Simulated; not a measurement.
# Ni2As4, PBE: a self-consistent calculation at fixed positions

Program: an electronic-structure code (development build), plane waves with its own PAW datasets. The cell is disordered. It was generated, and needn't be a real material.

## Input

Lengths are in Å, energies in eV and positions fractional. Keys for the starting density, mixing and convergence are left out.

```yaml
crystal:
  lattice:
    - [4.045812, -0.027632, -0.232279]
    - [-0.308832, 4.977577, -0.862705]
    - [-0.592074, 0.326512, 5.373121]
  atoms:
    - { symbol: Ni, position: [0.383496, 0.605073, 0.60538] }
    - { symbol: Ni, position: [0.442862, 0.125784, 0.590668] }
    - { symbol: As, position: [0.10407, 0.108555, 0.16073] }
    - { symbol: As, position: [0.599089, 0.357628, 0.034465] }
    - { symbol: As, position: [0.941435, 0.881373, 0.723385] }
    - { symbol: As, position: [0.607915, 0.81714, 0.233994] }
kpoints:
  mp_grid: { grid: [5, 4, 4], shift: [0.5, 0.5, 0.0] }
magnetization:
  spin_polarized: false
scf:
  occupations: { method: fermi_dirac }
  lower_state_search: "off"
hamiltonian:
  pseudopotentials: { kind: paw }
  xc: pbe
basis:
  ecutwfc: 420
```

## Result

- Free energy: -31102.2318 eV per cell, -5183.7053 eV per atom (its zero depends on the PAW datasets)
- Energy extrapolated to zero smearing: -31102.1708 eV per cell
- Valence electrons: 96
- k-points at the start of the run: 40
- Spin: not polarised

Electrons near each atom are the smooth valence density's integral over a sphere (radii in Å: Ni 1.38, As 1.40). The spheres may overlap, only waves up to 11 Å⁻¹ are summed, and the values aren't ionic charges.

| Atom | Electrons |
|---|---|
| Ni 1 | 17.43 |
| Ni 2 | 17.68 |
| As 3 | 14.26 |
| As 4 | 14.10 |
| As 5 | 14.10 |
| As 6 | 14.15 |

Long-wave Fourier components of the smooth valence density, as the integral over the cell of the density times exp(-iG·r), in electrons:

| h k l | d, Å | Re | Im |
|---|---|---|---|
| 0 0 1 | 5.305 | -7.97 | 5.04 |
| 0 1 0 | 5.019 | 15.0 | 0.71 |
| 1 0 0 | 3.984 | -23.9 | -4.28 |
| 0 1 -1 | 3.874 | 2.46 | -7.17 |
| 1 0 -1 | 3.490 | 5.91 | 15.5 |
| 0 1 1 | 3.454 | -7.54 | -14.3 |
| 1 -1 0 | 3.244 | 20.2 | -2.90 |
| 1 1 0 | 3.011 | 8.69 | 3.97 |
| 1 0 1 | 2.949 | 19.4 | 12.4 |
| 1 1 -1 | 2.877 | 32.5 | -20.3 |
| 1 -1 -1 | 2.854 | -2.36 | -4.45 |
| 1 -1 1 | 2.688 | 15.9 | -10.8 |
| 0 0 2 | 2.652 | -4.95 | -40.9 |
| 0 2 0 | 2.510 | -2.33 | -8.96 |

This state isn't known to be the ground state. Spin polarisation was switched off, and a magnetic state may lie much lower.
